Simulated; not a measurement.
# Sr4Mg8, r2SCAN: a self-consistent calculation at fixed positions

Program: an electronic-structure code (development build), plane waves with its own PAW datasets. The cell is strained, with displaced atoms. It was generated, and needn't be a real material.

## Input

Lengths are in Å, energies in eV and positions fractional. Keys for the starting density, mixing and convergence are left out.

```yaml
crystal:
  lattice:
    - [6.537112, -0.284223, -0.116612]
    - [-3.5147, 5.956589, 0.275841]
    - [-0.187969, 0.404896, 10.546288]
  atoms:
    - { symbol: Sr, position: [0.376604, 0.724093, 0.057518] }
    - { symbol: Sr, position: [0.688169, 0.330318, 0.625345] }
    - { symbol: Sr, position: [0.274523, 0.603841, 0.411565] }
    - { symbol: Sr, position: [0.663745, 0.318261, 0.941725] }
    - { symbol: Mg, position: [0.014653, 0.064786, 0.963158] }
    - { symbol: Mg, position: [0.951299, 0.948659, 0.487258] }
    - { symbol: Mg, position: [0.892849, 0.670046, 0.260015] }
    - { symbol: Mg, position: [0.217233, 0.82442, 0.745881] }
    - { symbol: Mg, position: [0.305353, 0.098995, 0.263491] }
    - { symbol: Mg, position: [0.115111, 0.258038, 0.716025] }
    - { symbol: Mg, position: [0.801379, 0.162106, 0.207608] }
    - { symbol: Mg, position: [0.599744, 0.858006, 0.739092] }
kpoints:
  mp_grid: { grid: [4, 3, 2], shift: [0.0, 0.5, 0.0] }
magnetization:
  spin_polarized: false
scf:
  occupations: { method: methfessel_paxton, width: 0.0272 }
  lower_state_search: "off"
hamiltonian:
  pseudopotentials: { kind: paw }
  xc: r2scan
basis:
  ecutwfc: 500
```

## Result

- Free energy: -29629.3725 eV per cell, -2469.1144 eV per atom (its zero depends on the PAW datasets)
- Energy extrapolated to zero smearing: -29629.3724 eV per cell
- Valence electrons: 120
- k-points at the start of the run: 14
- Spin: not polarised

Electrons near each atom are the smooth valence density's integral over a sphere (radii in Å: Sr 1.40, Mg 1.40). The spheres may overlap, only waves up to 11 Å⁻¹ are summed, and the values aren't ionic charges.

| Atom | Electrons |
|---|---|
| Sr 1 | 8.00 |
| Sr 2 | 8.03 |
| Sr 3 | 7.99 |
| Sr 4 | 8.02 |
| Mg 5 | 8.79 |
| Mg 6 | 8.76 |
| Mg 7 | 8.84 |
| Mg 8 | 8.91 |
| Mg 9 | 8.81 |
| Mg 10 | 8.87 |
| Mg 11 | 8.83 |
| Mg 12 | 8.94 |

Long-wave Fourier components of the smooth valence density, as its integral over the cell times exp(-iG·r), in electrons:

| h k l | d, Å | Re | Im |
|---|---|---|---|
| 0 0 1 | 10.520 | 0.83 | 3.30 |
| 1 -1 0 | 5.893 | -3.82 | 3.16 |
| 0 1 0 | 5.786 | 19.1 | -1.14 |
| 1 0 0 | 5.486 | 11.8 | -1.18 |
| 1 -1 -1 | 5.291 | 4.29 | 3.00 |
| 0 0 2 | 5.260 | -19.4 | -2.56 |
| 0 1 1 | 5.235 | 5.78 | -2.91 |
| 1 -1 1 | 5.004 | -14.1 | 1.85 |
| 0 1 -1 | 4.920 | 1.43 | -8.32 |
| 1 0 1 | 4.882 | -3.21 | -2.29 |
| 1 0 -1 | 4.846 | -7.74 | 7.41 |
| 1 -1 -2 | 4.058 | 6.48 | -1.42 |
| 0 1 2 | 4.043 | -10.7 | -1.01 |
| 1 0 2 | 3.813 | 9.33 | 7.90 |

This state isn't known to be the ground state.
